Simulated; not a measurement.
# CsSb3Tl4, a composed functional: a self-consistent calculation at fixed positions

Program: an electronic-structure code (development build), plane waves with its own PAW datasets. The cell is a known structure type with other elements put in, at an estimated volume. It was generated, and needn't be a real material.

## Input

Lengths are in Å, energies in eV and positions fractional. Keys for the starting density, mixing and convergence are left out.

```yaml
crystal:
  lattice:
    - [4.792057, 0.0, 0.0]
    - [0.0, 4.792057, 0.0]
    - [0.0, 0.0, 12.120141]
  atoms:
    - { symbol: Cs, position: [0.0, 0.0, 0.5] }
    - { symbol: Sb, position: [0.5, 0.5, 0.27771] }
    - { symbol: Sb, position: [0.5, 0.5, 0.72229] }
    - { symbol: Sb, position: [0.0, 0.0, 0.0] }
    - { symbol: Tl, position: [0.0, 0.5, 0.15339] }
    - { symbol: Tl, position: [0.5, 0.0, 0.15339] }
    - { symbol: Tl, position: [0.0, 0.5, 0.84661] }
    - { symbol: Tl, position: [0.5, 0.0, 0.84661] }
kpoints:
  mp_grid: { grid: [4, 4, 2], shift: [0.0, 0.0, 0.5] }
magnetization:
  spin_polarized: false
scf:
  occupations: { method: fermi_dirac, width: 0.0149 }
  lower_state_search: "off"
hamiltonian:
  pseudopotentials: { kind: paw }
  xc: { exchange: r2scan, correlation: pbe }
basis:
  ecutwfc: 500
```

## Result

- Free energy: -71008.0345 eV per cell, -8876.0043 eV per atom (its zero depends on the PAW datasets)
- Energy extrapolated to zero smearing: -71008.0319 eV per cell
- Valence electrons: 106
- k-points at the start of the run: 6
- Spin: not polarised

Electrons near each atom are the smooth valence density's integral over a sphere (radii in Å: Cs 1.40, Sb 1.40, Tl 1.40). The spheres may overlap, only waves up to 11 Å⁻¹ are summed, and the values aren't ionic charges.

| Atom | Electrons |
|---|---|
| Cs 1 | 6.68 |
| Sb 2 | 13.21 |
| Sb 3 | 13.21 |
| Sb 4 | 13.15 |
| Tl 5 | 11.39 |
| Tl 6 | 11.39 |
| Tl 7 | 11.39 |
| Tl 8 | 11.39 |

Long-wave Fourier components of the smooth valence density, as its integral over the cell times exp(-iG·r), in electrons:

| h k l | d, Å | Re | Im |
|---|---|---|---|
| 0 0 1 | 12.120 | 29.5 | 0.00 |
| 0 0 2 | 6.060 | -20.1 | 0.00 |
| 0 1 0 | 4.792 | -6.55 | 0.00 |
| 1 0 0 | 4.792 | -6.55 | 0.00 |
| 0 1 1 | 4.456 | 10.4 | 0.00 |
| 0 1 -1 | 4.456 | 10.4 | 0.00 |
| 1 0 1 | 4.456 | 10.4 | 0.00 |
| 1 0 -1 | 4.456 | 10.4 | 0.00 |
| 0 0 3 | 4.040 | -17.2 | 0.00 |
| 0 1 2 | 3.759 | 34.5 | 0.00 |
| 0 1 -2 | 3.759 | 34.5 | 0.00 |
| 1 0 2 | 3.759 | 34.5 | 0.00 |
| 1 0 -2 | 3.759 | 34.5 | 0.00 |
| 1 1 0 | 3.389 | 1.78 | 0.00 |

This state isn't known to be the ground state.
